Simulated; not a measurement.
# Ir2BaSi9, PBE: a self-consistent calculation at fixed positions

Program: an electronic-structure code (development build), plane waves with its own PAW datasets. The cell is a known structure type with other elements put in, then strained and with its atoms displaced. It was generated, and needn't be a real material.

## Input

Lengths are in Å, energies in eV and positions fractional. Keys for the starting density, mixing and convergence are left out.

```yaml
crystal:
  lattice:
    - [3.828608, 6.777477, -0.067013]
    - [-4.06596, 6.914513, 0.005428]
    - [-0.034929, -0.017144, 3.713905]
  atoms:
    - { symbol: Ir, position: [0.658782, 0.647264, 0.050009] }
    - { symbol: Ir, position: [0.334785, 0.355372, 0.958279] }
    - { symbol: Ba, position: [0.017133, 0.973439, 0.062236] }
    - { symbol: Si, position: [0.401939, 0.786525, 0.526867] }
    - { symbol: Si, position: [0.187894, 0.241548, 0.51045] }
    - { symbol: Si, position: [0.752804, 0.43617, 0.54222] }
    - { symbol: Si, position: [0.553519, 0.218596, 0.580813] }
    - { symbol: Si, position: [0.803459, 0.777112, 0.469282] }
    - { symbol: Si, position: [0.194832, 0.562123, 0.498692] }
    - { symbol: Si, position: [0.960335, 0.522372, 0.028894] }
    - { symbol: Si, position: [0.494926, 0.515008, 0.015905] }
    - { symbol: Si, position: [0.46119, 0.009641, 0.985881] }
kpoints:
  mp_grid: { grid: [3, 3, 5], shift: [0.5, 0.5, 0.0] }
magnetization:
  spin_polarized: false
scf:
  occupations: { method: fermi_dirac }
  lower_state_search: "off"
hamiltonian:
  pseudopotentials: { kind: paw }
  xc: pbe
basis:
  ecutwfc: 420
```

## Result

- Free energy: -35536.6956 eV per cell, -2961.3913 eV per atom (its zero depends on the PAW datasets)
- Energy extrapolated to zero smearing: -35536.5913 eV per cell
- Valence electrons: 80
- k-points at the start of the run: 23
- Spin: not polarised

Electrons near each atom are the smooth valence density's integral over a sphere (radii in Å: Ir 1.40, Ba 1.40, Si 1.40). The spheres may overlap, only waves up to 11 Å⁻¹ are summed, and the values aren't ionic charges.

| Atom | Electrons |
|---|---|
| Ir 1 | 17.14 |
| Ir 2 | 17.00 |
| Ba 3 | 7.43 |
| Si 4 | 3.46 |
| Si 5 | 3.44 |
| Si 6 | 3.72 |
| Si 7 | 3.94 |
| Si 8 | 3.42 |
| Si 9 | 3.82 |
| Si 10 | 4.30 |
| Si 11 | 4.63 |
| Si 12 | 3.47 |

Long-wave Fourier components of the smooth valence density, as its integral over the cell times exp(-iG·r), in electrons:

| h k l | d, Å | Re | Im |
|---|---|---|---|
| 0 1 0 | 6.941 | -17.6 | 1.94 |
| 1 1 0 | 6.843 | -8.70 | -0.15 |
| 1 0 0 | 6.735 | -13.4 | -1.80 |
| 1 2 0 | 4.010 | 26.4 | 1.49 |
| 1 -1 0 | 3.945 | 26.9 | -2.28 |
| 2 1 0 | 3.891 | 25.2 | 1.22 |
| 0 0 1 | 3.713 | 22.1 | -1.36 |
| 0 2 0 | 3.470 | -0.83 | 1.04 |
| 2 2 0 | 3.421 | -11.7 | -0.85 |
| 2 0 0 | 3.367 | -5.11 | -0.35 |
| 0 1 1 | 3.290 | -2.58 | -0.13 |
| 1 0 -1 | 3.281 | -13.0 | 1.84 |
| 1 1 -1 | 3.277 | 1.73 | 0.55 |
| 0 1 -1 | 3.258 | -14.9 | 1.63 |

This state isn't known to be the ground state.
